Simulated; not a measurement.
# Cl6Si2, r2SCAN: a self-consistent calculation at fixed positions

Program: an electronic-structure code (development build), plane waves with its own PAW datasets. The cell is a known structure type with other elements put in, then strained and with its atoms displaced. It was generated, and needn't be a real material.

## Input

Lengths are in Å, energies in eV and positions fractional. Keys for the starting density, mixing and convergence are left out.

```yaml
crystal:
  lattice:
    - [2.981773, 5.301938, 0.173621]
    - [3.247542, -5.456046, -0.115376]
    - [2.173185, -0.235184, -6.80864]
  atoms:
    - { symbol: Cl, position: [0.752996, 0.705018, 0.734866] }
    - { symbol: Cl, position: [0.23722, 0.253972, 0.254179] }
    - { symbol: Cl, position: [0.481385, 0.157295, 0.748018] }
    - { symbol: Cl, position: [0.900581, 0.58827, 0.212706] }
    - { symbol: Cl, position: [0.624206, 0.899803, 0.188357] }
    - { symbol: Cl, position: [0.091782, 0.417339, 0.774823] }
    - { symbol: Si, position: [0.425082, 0.40193, 0.685913] }
    - { symbol: Si, position: [0.547322, 0.494704, 0.355977] }
kpoints:
  mp_grid: { grid: [4, 4, 3], shift: [0.0, 0.0, 0.5] }
magnetization:
  spin_polarized: false
scf:
  occupations: { method: fermi_dirac }
  lower_state_search: "off"
hamiltonian:
  pseudopotentials: { kind: paw }
  xc: r2scan
basis:
  ecutwfc: 500
```

## Result

- Free energy: -7787.0185 eV per cell, -973.3773 eV per atom (its zero depends on the PAW datasets)
- Energy extrapolated to zero smearing: -7787.0185 eV per cell
- Valence electrons: 50
- k-points at the start of the run: 26
- Spin: not polarised

Electrons near each atom are the smooth valence density's integral over a sphere (radii in Å: Cl 1.28, Si 1.40). The spheres may overlap, only waves up to 11 Å⁻¹ are summed, and the values aren't ionic charges.

| Atom | Electrons |
|---|---|
| Cl 1 | 6.29 |
| Cl 2 | 6.27 |
| Cl 3 | 6.55 |
| Cl 4 | 6.29 |
| Cl 5 | 6.17 |
| Cl 6 | 6.23 |
| Si 7 | 4.82 |
| Si 8 | 3.86 |

Long-wave Fourier components of the smooth valence density, as its integral over the cell times exp(-iG·r), in electrons:

| h k l | d, Å | Re | Im |
|---|---|---|---|
| 0 0 1 | 6.821 | 0.86 | 0.71 |
| 1 -1 0 | 5.368 | 7.70 | -1.72 |
| 0 1 0 | 5.274 | -8.14 | -2.73 |
| 1 0 0 | 5.137 | -4.22 | 3.20 |
| 0 1 1 | 4.908 | 5.59 | -0.95 |
| 1 0 1 | 4.643 | 3.06 | -0.58 |
| 1 -1 -1 | 4.333 | -5.57 | 3.90 |
| 1 -1 1 | 4.112 | -1.48 | 0.53 |
| 1 0 -1 | 3.717 | 1.24 | 2.87 |
| 0 1 -1 | 3.692 | -1.14 | 3.65 |
| 0 0 2 | 3.411 | -23.6 | -3.90 |
| 0 1 2 | 3.332 | 7.44 | 0.38 |
| 1 0 2 | 3.196 | 4.28 | 0.26 |
| 1 -2 0 | 3.110 | -1.52 | 1.88 |

This state isn't known to be the ground state.
